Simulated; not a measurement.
# EuGeS4Li, r2SCAN: a self-consistent calculation at fixed positions

Program: an electronic-structure code (development build), plane waves with its own PAW datasets. The cell is a crystal's, with a point defect. It was generated, and needn't be a real material.

## Input

Lengths are in Å, energies in eV and positions fractional. Keys for the starting density, mixing and convergence are left out.

```yaml
crystal:
  lattice:
    - [-3.178421, 3.228198, 3.78626]
    - [3.202389, -3.173859, 3.760433]
    - [3.198035, 3.193473, -3.74005]
  atoms:
    - { symbol: Eu, position: [0.00297, 0.024801, 0.993309] }
    - { symbol: Ge, position: [0.474954, 0.488613, 0.981243] }
    - { symbol: S, position: [0.459429, 0.445815, 0.600163] }
    - { symbol: S, position: [0.528866, 0.148275, 0.00341] }
    - { symbol: S, position: [0.877599, 0.880757, 0.400662] }
    - { symbol: S, position: [0.15454, 0.535852, 0.011156] }
    - { symbol: Li, position: [0.725256, 0.244514, 0.501797] }
kpoints:
  mp_grid: { grid: [4, 4, 4], shift: [0.0, 0.0, 0.0] }
magnetization:
  spin_polarized: false
scf:
  occupations: { method: gaussian, width: 0.1235 }
  lower_state_search: standard
hamiltonian:
  pseudopotentials: { kind: paw }
  xc: r2scan
total_charge: 1
basis:
  ecutwfc: 500
```

## Result

- Free energy: -16917.7879 eV per cell, -2416.8268 eV per atom (its zero depends on the PAW datasets)
- Energy extrapolated to zero smearing: -16917.7667 eV per cell
- Valence electrons: 57
- k-points at the start of the run: 36
- Spin: not polarised

Electrons near each atom are the smooth valence density's integral over a sphere (radii in Å: Eu 1.40, Ge 1.40, S 1.32, Li 1.40). The spheres may overlap, only waves up to 11 Å⁻¹ are summed, and the values aren't ionic charges.

| Atom | Electrons |
|---|---|
| Eu 1 | 14.37 |
| Ge 2 | 13.69 |
| S 3 | 5.39 |
| S 4 | 5.35 |
| S 5 | 5.18 |
| S 6 | 5.45 |
| Li 7 | 2.96 |

Long-wave Fourier components of the smooth valence density, as its integral over the cell times exp(-iG·r), in electrons:

| h k l | d, Å | Re | Im |
|---|---|---|---|
| 1 0 0 | 4.925 | -1.95 | -0.75 |
| 0 1 0 | 4.896 | -1.43 | -6.20 |
| 1 0 -1 | 4.866 | -1.59 | -3.47 |
| 0 1 -1 | 4.856 | -2.66 | 0.55 |
| 0 0 1 | 4.547 | 23.1 | 1.54 |
| 1 -1 0 | 4.519 | 23.7 | 2.14 |
| 1 1 -1 | 3.773 | 12.9 | -1.43 |
| 1 -1 1 | 3.211 | 12.8 | 4.37 |
| 1 -1 -1 | 3.200 | 12.6 | 0.84 |
| 1 1 0 | 2.925 | 20.4 | 9.38 |
| 2 0 -1 | 2.904 | 19.2 | -5.75 |
| 0 2 -1 | 2.888 | 19.3 | -10.3 |
| 1 1 -2 | 2.883 | 19.2 | 5.29 |
| 1 0 1 | 2.702 | 0.85 | -8.32 |

This state isn't known to be the ground state.
